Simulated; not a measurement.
# SnI4, PBE with spin-orbit coupling: a self-consistent calculation at fixed positions

Program: an electronic-structure code (development build), plane waves with its own PAW datasets. The cell matches entry 1010043 of the Crystallography Open Database, at 1.046 times its volume per atom.

## Input

Lengths are in Å, energies in eV and positions fractional. Keys for the starting density, mixing and convergence are left out.

```yaml
crystal:
  lattice:
    - [6.211692, 0.0, 0.0]
    - [0.0, 6.211692, 0.0]
    - [0.0, 0.0, 6.211692]
  atoms:
    - { symbol: Sn, position: [0.0, 0.0, 0.0] }
    - { symbol: I, position: [0.25, 0.25, 0.25] }
    - { symbol: I, position: [0.75, 0.75, 0.25] }
    - { symbol: I, position: [0.25, 0.75, 0.75] }
    - { symbol: I, position: [0.75, 0.25, 0.75] }
kpoints:
  mp_grid: { grid: [3, 3, 3], shift: [0.0, 0.0, 0.0] }
magnetization:
  noncollinear: true
  spin_orbit: true
scf:
  occupations: { method: methfessel_paxton, width: 0.186 }
hamiltonian:
  pseudopotentials: { kind: paw_fr }
  xc: pbe
basis:
  ecutwfc: 420
```

## Result

- Free energy: -36091.8702 eV per cell, -7218.3740 eV per atom (its zero depends on the PAW datasets)
- Energy extrapolated to zero smearing: -36091.8704 eV per cell
- Valence electrons: 82
- k-points at the start of the run: 4
- Spin: spinor wavefunctions, with every site's spin moment under 0.01 μB

Electrons near each atom are the smooth valence density's integral over a sphere (radii in Å: Sn 1.40, I 1.40). The spheres may overlap, only waves up to 11 Å⁻¹ are summed, and the values aren't ionic charges.

| Atom | Electrons |
|---|---|
| Sn 1 | 12.25 |
| I 2 | 15.07 |
| I 3 | 15.07 |
| I 4 | 15.07 |
| I 5 | 15.07 |

Long-wave Fourier components of the smooth valence density, as its integral over the cell times exp(-iG·r), in electrons:

| h k l | d, Å | Re | Im |
|---|---|---|---|
| 0 0 1 | 6.212 | 11.9 | 0.00 |
| 0 1 0 | 6.212 | 11.9 | 0.00 |
| 1 0 0 | 6.212 | 11.9 | 0.00 |
| 0 1 1 | 4.392 | 10.1 | 0.00 |
| 0 1 -1 | 4.392 | 10.1 | 0.00 |
| 1 0 1 | 4.392 | 10.1 | 0.00 |
| 1 0 -1 | 4.392 | 10.1 | 0.00 |
| 1 1 0 | 4.392 | 10.1 | 0.00 |
| 1 -1 0 | 4.392 | 10.1 | 0.00 |
| 1 1 1 | 3.586 | 9.27 | 46.4 |
| 1 1 -1 | 3.586 | 9.27 | -46.4 |
| 1 -1 1 | 3.586 | 9.27 | -46.4 |
| 1 -1 -1 | 3.586 | 9.27 | 46.4 |
| 0 0 2 | 3.106 | -33.2 | 0.00 |

This state isn't known to be the ground state.
